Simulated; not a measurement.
# YSe, a composed functional: a self-consistent calculation at fixed positions

Program: an electronic-structure code (development build), plane waves with its own PAW datasets. The cell is a known structure type with other elements put in, then strained and with its atoms displaced. It was generated, and needn't be a real material.

## Input

Lengths are in Å, energies in eV and positions fractional. Keys for the starting density, mixing and convergence are left out.

```yaml
crystal:
  lattice:
    - [0.060338, 3.08579, 2.96266]
    - [3.083294, 0.000195, 3.022803]
    - [3.103066, 3.165705, -0.019577]
  atoms:
    - { symbol: "Y", position: [0.995923, 0.995334, 0.999595] }
    - { symbol: Se, position: [0.503306, 0.503158, 0.493309] }
kpoints:
  mp_grid: { grid: [5, 5, 5], shift: [0.0, 0.5, 0.5] }
magnetization:
  spin_polarized: false
scf:
  occupations: { method: fermi_dirac }
  lower_state_search: "off"
hamiltonian:
  pseudopotentials: { kind: paw }
  xc: { exchange: { slater: 0.61, rpbe: 0.39 }, correlation: pbe }
basis:
  ecutwfc: 420
```

## Result

- Free energy: -9160.5742 eV per cell, -4580.2871 eV per atom (its zero depends on the PAW datasets)
- Energy extrapolated to zero smearing: -9160.5482 eV per cell
- Valence electrons: 27
- k-points at the start of the run: 63
- Spin: not polarised

Electrons near each atom are the smooth valence density's integral over a sphere (radii in Å: Y 1.40, Se 1.40). The spheres may overlap, only waves up to 11 Å⁻¹ are summed, and the values aren't ionic charges.

| Atom | Electrons |
|---|---|
| Y 1 | 8.74 |
| Se 2 | 15.00 |

Long-wave Fourier components of the smooth valence density, as its integral over the cell times exp(-iG·r), in electrons:

| h k l | d, Å | Re | Im |
|---|---|---|---|
| 0 0 1 | 3.580 | -5.84 | -0.50 |
| 0 1 0 | 3.553 | -5.85 | 0.42 |
| 1 1 1 | 3.551 | -5.85 | 0.34 |
| 1 0 0 | 3.460 | -5.84 | 0.41 |
| 1 0 1 | 3.124 | 16.5 | 0.39 |
| 0 1 1 | 3.062 | 16.3 | 0.41 |
| 1 1 0 | 3.002 | 16.0 | -0.15 |
| 1 1 2 | 2.216 | 12.0 | 0.58 |
| 0 1 -1 | 2.193 | 11.9 | -0.44 |
| 1 -1 0 | 2.159 | 11.7 | -0.02 |
| 1 2 1 | 2.159 | 11.6 | 0.13 |
| 2 1 1 | 2.136 | 11.5 | 0.11 |
| 1 0 -1 | 2.129 | 11.4 | -0.45 |
| 1 0 2 | 1.899 | -4.75 | -0.39 |

This state isn't known to be the ground state.
